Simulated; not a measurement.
# V2Ge2O6, r2SCAN: a self-consistent calculation at fixed positions

Program: an electronic-structure code (development build), plane waves with its own PAW datasets. The cell is a known structure type with other elements put in, at an estimated volume. It was generated, and needn't be a real material.

## Input

Lengths are in Å, energies in eV and positions fractional. Keys for the starting density, mixing and convergence are left out.

```yaml
crystal:
  lattice:
    - [3.40794996, 3.40794996, 0.0]
    - [0.0, 3.40794996, 3.40794996]
    - [3.40794996, 0.0, 3.40794996]
  atoms:
    - { symbol: V, position: [0.0, 0.0, 0.0], spin: 2.0 }
    - { symbol: V, position: [0.5, 0.5, 0.5], spin: -2.0 }
    - { symbol: Ge, position: [0.25, 0.25, 0.25] }
    - { symbol: Ge, position: [0.75, 0.75, 0.75] }
    - { symbol: O, position: [0.0, 0.5, 0.0] }
    - { symbol: O, position: [0.5, 0.0, 0.5] }
    - { symbol: O, position: [0.0, 0.0, 0.5] }
    - { symbol: O, position: [0.5, 0.5, 0.0] }
    - { symbol: O, position: [0.0, 0.5, 0.5] }
    - { symbol: O, position: [0.5, 0.0, 0.0] }
kpoints:
  mp_grid: { grid: [5, 5, 5], shift: [0.0, 0.0, 0.0] }
magnetization:
  spin_polarized: true
scf:
  occupations: { method: fermi_dirac, width: 0.0256 }
hamiltonian:
  pseudopotentials: { kind: paw }
  xc: r2scan
basis:
  ecutwfc: 500
```

## Result

- Free energy: -17844.9746 eV per cell, -1784.4975 eV per atom (its zero depends on the PAW datasets)
- Energy extrapolated to zero smearing: -17844.9746 eV per cell
- Valence electrons: 90
- k-points at the start of the run: 63 (the crystal's symmetry wasn't imposed)
- Spin: collinear
- Total spin moment of the cell: about 0.0 μB

Electrons near each atom are the smooth valence density's integral over a sphere (radii in Å: V 1.40, Ge 1.40, O 0.95). The spheres may overlap, only waves up to 11 Å⁻¹ are summed, and the values aren't ionic charges. The spin moments are the program's own, from other spheres that don't overlap.

| Atom | Electrons | Spin moment, μB |
|---|---|---|
| V 1 | 11.86 | 2.53 |
| V 2 | 11.86 | -2.53 |
| Ge 3 | 17.64 | 0.00 |
| Ge 4 | 17.64 | 0.00 |
| O 5 | 6.12 | -0.02 |
| O 6 | 6.12 | 0.02 |
| O 7 | 6.12 | 0.02 |
| O 8 | 6.12 | -0.02 |
| O 9 | 6.12 | -0.02 |
| O 10 | 6.12 | 0.02 |

Long-wave Fourier components of the smooth valence density, as its integral over the cell times exp(-iG·r), in electrons:

| h k l | d, Å | Re | Im |
|---|---|---|---|
| 0 1 1 | 3.408 | -11.9 | 0.00 |
| 1 0 1 | 3.408 | -11.9 | 0.00 |
| 1 1 0 | 3.408 | -11.9 | 0.00 |
| 0 1 -1 | 2.410 | 23.1 | 0.00 |
| 1 0 -1 | 2.410 | 23.2 | 0.00 |
| 1 1 2 | 2.410 | 23.2 | 0.00 |
| 1 2 1 | 2.410 | 23.1 | 0.00 |
| 1 -1 0 | 2.410 | 23.1 | 0.00 |
| 2 1 1 | 2.410 | 23.2 | 0.00 |
| 0 0 2 | 1.968 | 15.3 | 0.00 |
| 0 2 0 | 1.968 | 15.4 | 0.00 |
| 2 0 0 | 1.968 | 15.3 | 0.00 |
| 2 2 2 | 1.968 | 15.3 | 0.00 |
| 0 2 2 | 1.704 | 37.2 | 0.00 |

This state isn't known to be the ground state.
